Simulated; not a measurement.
# LuS2Na, PBE: a self-consistent calculation at fixed positions

Program: an electronic-structure code (development build), plane waves with its own PAW datasets. The cell is strained, with displaced atoms. It was generated, and needn't be a real material.

## Input

Lengths are in Å, energies in eV and positions fractional. Keys for the starting density, mixing and convergence are left out.

```yaml
crystal:
  lattice:
    - [1.83765, 3.309823, -0.019108]
    - [-1.989477, 3.39748, -0.052528]
    - [0.10708, -2.305651, 6.655465]
  atoms:
    - { symbol: Lu, position: [0.999481, 0.006613, 0.008332] }
    - { symbol: S, position: [0.219374, 0.26714, 0.778709] }
    - { symbol: S, position: [0.72622, 0.748423, 0.223425] }
    - { symbol: Na, position: [0.50483, 0.483104, 0.497634] }
kpoints:
  mp_grid: { grid: [6, 5, 3], shift: [0.0, 0.5, 0.0] }
magnetization:
  spin_polarized: false
scf:
  occupations: { method: fermi_dirac }
  lower_state_search: "off"
hamiltonian:
  pseudopotentials: { kind: paw }
  xc: pbe
basis:
  ecutwfc: 420
```

## Result

- Free energy: -18030.1752 eV per cell, -4507.5438 eV per atom (its zero depends on the PAW datasets)
- Energy extrapolated to zero smearing: -18030.1752 eV per cell
- Valence electrons: 46
- k-points at the start of the run: 46
- Spin: not polarised

Electrons near each atom are the smooth valence density's integral over a sphere (radii in Å: Lu 1.40, S 1.32, Na 1.40). The spheres may overlap, only waves up to 11 Å⁻¹ are summed, and the values aren't ionic charges.

| Atom | Electrons |
|---|---|
| Lu 1 | 22.93 |
| S 2 | 5.43 |
| S 3 | 5.48 |
| Na 4 | 8.28 |

Long-wave Fourier components of the smooth valence density, as its integral over the cell times exp(-iG·r), in electrons:

| h k l | d, Å | Re | Im |
|---|---|---|---|
| 0 0 1 | 6.630 | 16.2 | -1.29 |
| 0 1 0 | 3.326 | 10.9 | -1.47 |
| 1 1 -1 | 3.315 | 10.3 | -0.29 |
| 0 0 2 | 3.315 | 19.0 | -1.62 |
| 0 1 -1 | 3.232 | 18.6 | 1.08 |
| 1 0 0 | 3.217 | 11.1 | 0.29 |
| 1 1 0 | 3.155 | 18.6 | -0.89 |
| 1 0 -1 | 3.093 | 18.7 | -0.34 |
| 1 1 -2 | 2.805 | 27.4 | 2.01 |
| 0 1 1 | 2.768 | 27.2 | -1.01 |
| 1 0 1 | 2.730 | 26.9 | -0.16 |
| 0 1 -2 | 2.612 | 8.27 | 0.55 |
| 1 1 1 | 2.537 | 8.39 | -2.06 |
| 1 0 -2 | 2.516 | 7.77 | 1.76 |

This state isn't known to be the ground state.
